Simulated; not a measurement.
# Y2Na2S4, PBE: a self-consistent calculation at fixed positions

Program: an electronic-structure code (development build), plane waves with its own PAW datasets. The cell is strained, with displaced atoms. It was generated, and needn't be a real material.

## Input

Lengths are in Å, energies in eV and positions fractional. Keys for the starting density, mixing and convergence are left out.

```yaml
crystal:
  lattice:
    - [6.080803, 3.498955, 0.053694]
    - [-2.041132, 3.523545, 0.049594]
    - [-2.030605, 1.27635, 6.703661]
  atoms:
    - { symbol: "Y", position: [0.269681, 0.288994, 0.485557] }
    - { symbol: "Y", position: [0.747638, 0.818073, 0.470727] }
    - { symbol: Na, position: [0.014278, 0.0291, 0.995457] }
    - { symbol: Na, position: [0.483984, 0.483442, 0.038394] }
    - { symbol: S, position: [0.156668, 0.621194, 0.749439] }
    - { symbol: S, position: [0.615555, 0.115799, 0.720969] }
    - { symbol: S, position: [0.33254, 0.802581, 0.270814] }
    - { symbol: S, position: [0.884821, 0.341378, 0.263162] }
kpoints:
  mp_grid: { grid: [3, 5, 3], shift: [0.5, 0.0, 0.0] }
magnetization:
  spin_polarized: false
scf:
  occupations: { method: fermi_dirac }
  lower_state_search: "off"
hamiltonian:
  pseudopotentials: { kind: paw }
  xc: pbe
basis:
  ecutwfc: 420
```

## Result

- Free energy: -14291.3780 eV per cell, -1786.4223 eV per atom (its zero depends on the PAW datasets)
- Energy extrapolated to zero smearing: -14291.3780 eV per cell
- Valence electrons: 64
- k-points at the start of the run: 23
- Spin: not polarised

Electrons near each atom are the smooth valence density's integral over a sphere (radii in Å: Y 1.40, Na 1.40, S 1.32). The spheres may overlap, only waves up to 11 Å⁻¹ are summed, and the values aren't ionic charges.

| Atom | Electrons |
|---|---|
| Y 1 | 9.02 |
| Y 2 | 8.79 |
| Na 3 | 8.27 |
| Na 4 | 8.26 |
| S 5 | 5.29 |
| S 6 | 5.33 |
| S 7 | 5.55 |
| S 8 | 5.41 |

Long-wave Fourier components of the smooth valence density, as its integral over the cell times exp(-iG·r), in electrons:

| h k l | d, Å | Re | Im |
|---|---|---|---|
| 1 0 0 | 6.928 | -0.90 | -3.57 |
| 0 0 1 | 6.686 | -3.77 | -4.05 |
| 1 0 -1 | 5.241 | 1.51 | -1.81 |
| 1 0 1 | 4.472 | 2.34 | -1.38 |
| 0 1 1 | 3.922 | -0.87 | 1.20 |
| 0 1 0 | 3.868 | 0.27 | -2.02 |
| 1 -1 -1 | 3.481 | 2.45 | 0.24 |
| 2 0 0 | 3.464 | -0.38 | 1.33 |
| 1 1 0 | 3.446 | 5.53 | 4.91 |
| 1 1 1 | 3.349 | 12.9 | -7.44 |
| 0 0 2 | 3.343 | 11.9 | 0.55 |
| 1 -1 0 | 3.312 | 12.4 | 6.03 |
| 2 0 -1 | 3.295 | 12.5 | -1.70 |
| 1 0 -2 | 3.215 | -0.12 | -4.52 |

This state isn't known to be the ground state.
